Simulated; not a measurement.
# Bi2Pd3O8Li2, a composed functional: a self-consistent calculation at fixed positions

Program: an electronic-structure code (development build), plane waves with its own PAW datasets. The cell is a crystal's, with a point defect. It was generated, and needn't be a real material.

## Input

Lengths are in Å, energies in eV and positions fractional. Keys for the starting density, mixing and convergence are left out.

```yaml
crystal:
  lattice:
    - [6.838245, 0.033988, 0.037504]
    - [0.033988, 6.875897, -0.022026]
    - [0.023638, -0.013882, 4.35326]
  atoms:
    - { symbol: Bi, position: [0.248442, 0.286011, 0.505462] }
    - { symbol: Bi, position: [0.757728, 0.764437, 0.551495] }
    - { symbol: Pd, position: [0.493501, 0.988837, 0.927792] }
    - { symbol: Pd, position: [0.464825, 0.496031, 0.991144] }
    - { symbol: Pd, position: [0.988711, 0.491521, 0.026386] }
    - { symbol: O, position: [0.269325, 0.969451, 0.226939] }
    - { symbol: O, position: [0.561191, 0.233492, 0.190138] }
    - { symbol: O, position: [0.251887, 0.518874, 0.255038] }
    - { symbol: O, position: [0.972122, 0.236712, 0.197764] }
    - { symbol: O, position: [0.771505, 0.013945, 0.747866] }
    - { symbol: O, position: [0.01738, 0.767954, 0.786633] }
    - { symbol: O, position: [0.751522, 0.483991, 0.760978] }
    - { symbol: O, position: [0.48252, 0.749921, 0.762228] }
    - { symbol: Li, position: [0.750824, 0.25288, 0.464532] }
    - { symbol: Li, position: [0.248915, 0.749348, 0.502846] }
kpoints:
  mp_grid: { grid: [3, 3, 4], shift: [0.0, 0.5, 0.0] }
magnetization:
  spin_polarized: false
scf:
  occupations: { method: fermi_dirac }
  lower_state_search: "off"
hamiltonian:
  pseudopotentials: { kind: paw }
  xc: { exchange: pbe, correlation: lyp }
basis:
  ecutwfc: 420
```

## Result

- Free energy: -50616.3793 eV per cell, -3374.4253 eV per atom (its zero depends on the PAW datasets)
- Energy extrapolated to zero smearing: -50616.2320 eV per cell
- Valence electrons: 138
- k-points at the start of the run: 19
- Spin: not polarised

Electrons near each atom are the smooth valence density's integral over a sphere (radii in Å: Bi 1.40, Pd 1.40, O 0.95, Li 1.40). The spheres may overlap, only waves up to 11 Å⁻¹ are summed, and the values aren't ionic charges.

| Atom | Electrons |
|---|---|
| Bi 1 | 12.89 |
| Bi 2 | 13.31 |
| Pd 3 | 17.85 |
| Pd 4 | 17.69 |
| Pd 5 | 17.56 |
| O 6 | 5.50 |
| O 7 | 5.59 |
| O 8 | 5.88 |
| O 9 | 5.57 |
| O 10 | 5.69 |
| O 11 | 5.59 |
| O 12 | 5.67 |
| O 13 | 5.86 |
| Li 14 | 3.92 |
| Li 15 | 3.71 |

Long-wave Fourier components of the smooth valence density, as its integral over the cell times exp(-iG·r), in electrons:

| h k l | d, Å | Re | Im |
|---|---|---|---|
| 0 1 0 | 6.875 | -16.3 | 0.83 |
| 1 0 0 | 6.838 | -14.6 | -1.18 |
| 1 1 0 | 4.873 | -24.8 | 3.79 |
| 1 -1 0 | 4.824 | -4.03 | 6.78 |
| 0 0 1 | 4.353 | 22.4 | 8.50 |
| 1 0 1 | 3.690 | -29.1 | -9.01 |
| 0 1 -1 | 3.689 | 8.02 | -8.97 |
| 0 1 1 | 3.667 | -32.0 | 5.30 |
| 1 0 -1 | 3.654 | 5.87 | 6.09 |
| 0 2 0 | 3.438 | 16.6 | 9.31 |
| 2 0 0 | 3.419 | 13.2 | 9.87 |
| 1 -1 1 | 3.252 | -24.3 | 2.65 |
| 1 1 1 | 3.252 | 2.36 | -9.18 |
| 1 1 -1 | 3.241 | 2.87 | 3.40 |

This state isn't known to be the ground state.
